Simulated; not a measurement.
# Cu2F4H4, r2SCAN: a self-consistent calculation at fixed positions

Program: an electronic-structure code (development build), plane waves with its own PAW datasets. The cell is a known structure type with other elements put in, then strained and with its atoms displaced. It was generated, and needn't be a real material.

## Input

Lengths are in Å, energies in eV and positions fractional. Keys for the starting density, mixing and convergence are left out.

```yaml
crystal:
  lattice:
    - [2.966687, -0.027579, 0.00672]
    - [1.532907, -5.330652, -0.011543]
    - [-0.011986, -0.014791, -5.475282]
  atoms:
    - { symbol: Cu, position: [0.194678, 0.63456, 0.753477] }
    - { symbol: Cu, position: [0.8202, 0.37921, 0.25526] }
    - { symbol: F, position: [0.542353, 0.880812, 0.753146] }
    - { symbol: F, position: [0.43874, 0.132043, 0.25027] }
    - { symbol: F, position: [0.800013, 0.40805, 0.810759] }
    - { symbol: F, position: [0.216076, 0.591012, 0.289116] }
    - { symbol: H, position: [0.473307, 0.994566, 0.597052] }
    - { symbol: H, position: [0.506194, 0.003384, 0.086346] }
    - { symbol: H, position: [0.877673, 0.197286, 0.800579] }
    - { symbol: H, position: [0.081267, 0.798776, 0.308893] }
kpoints:
  mp_grid: { grid: [6, 4, 4], shift: [0.0, 0.0, 0.0] }
magnetization:
  spin_polarized: false
scf:
  occupations: { method: fermi_dirac }
  lower_state_search: "off"
hamiltonian:
  pseudopotentials: { kind: paw }
  xc: r2scan
basis:
  ecutwfc: 500
```

## Result

- Free energy: -16555.6410 eV per cell, -1655.5641 eV per atom (its zero depends on the PAW datasets)
- Energy extrapolated to zero smearing: -16555.6197 eV per cell
- Valence electrons: 70
- k-points at the start of the run: 52
- Spin: not polarised

Electrons near each atom are the smooth valence density's integral over a sphere (radii in Å: Cu 1.40, F 0.96, H 0.66). The spheres may overlap, only waves up to 11 Å⁻¹ are summed, and the values aren't ionic charges.

| Atom | Electrons |
|---|---|
| Cu 1 | 18.98 |
| Cu 2 | 19.17 |
| F 3 | 6.85 |
| F 4 | 6.80 |
| F 5 | 6.82 |
| F 6 | 6.85 |
| H 7 | 0.81 |
| H 8 | 0.66 |
| H 9 | 0.68 |
| H 10 | 0.70 |

Long-wave Fourier components of the smooth valence density, as its integral over the cell times exp(-iG·r), in electrons:

| h k l | d, Å | Re | Im |
|---|---|---|---|
| 0 0 1 | 5.475 | 0.75 | -0.23 |
| 0 1 0 | 5.316 | -23.6 | 0.64 |
| 0 1 1 | 3.825 | -24.4 | -0.12 |
| 0 1 -1 | 3.804 | 23.7 | -3.28 |
| 1 1 0 | 2.871 | 5.10 | -1.30 |
| 1 0 0 | 2.844 | 3.73 | -1.18 |
| 0 0 2 | 2.738 | -46.8 | 7.47 |
| 0 2 0 | 2.658 | 3.31 | 0.10 |
| 1 1 -1 | 2.546 | 11.0 | -4.20 |
| 1 1 1 | 2.540 | -11.1 | -0.38 |
| 1 0 -1 | 2.530 | -12.4 | 3.45 |
| 1 0 1 | 2.518 | 12.5 | 1.43 |
| 0 1 2 | 2.439 | 18.7 | -6.92 |
| 0 1 -2 | 2.428 | 17.4 | 5.10 |

This state isn't known to be the ground state.
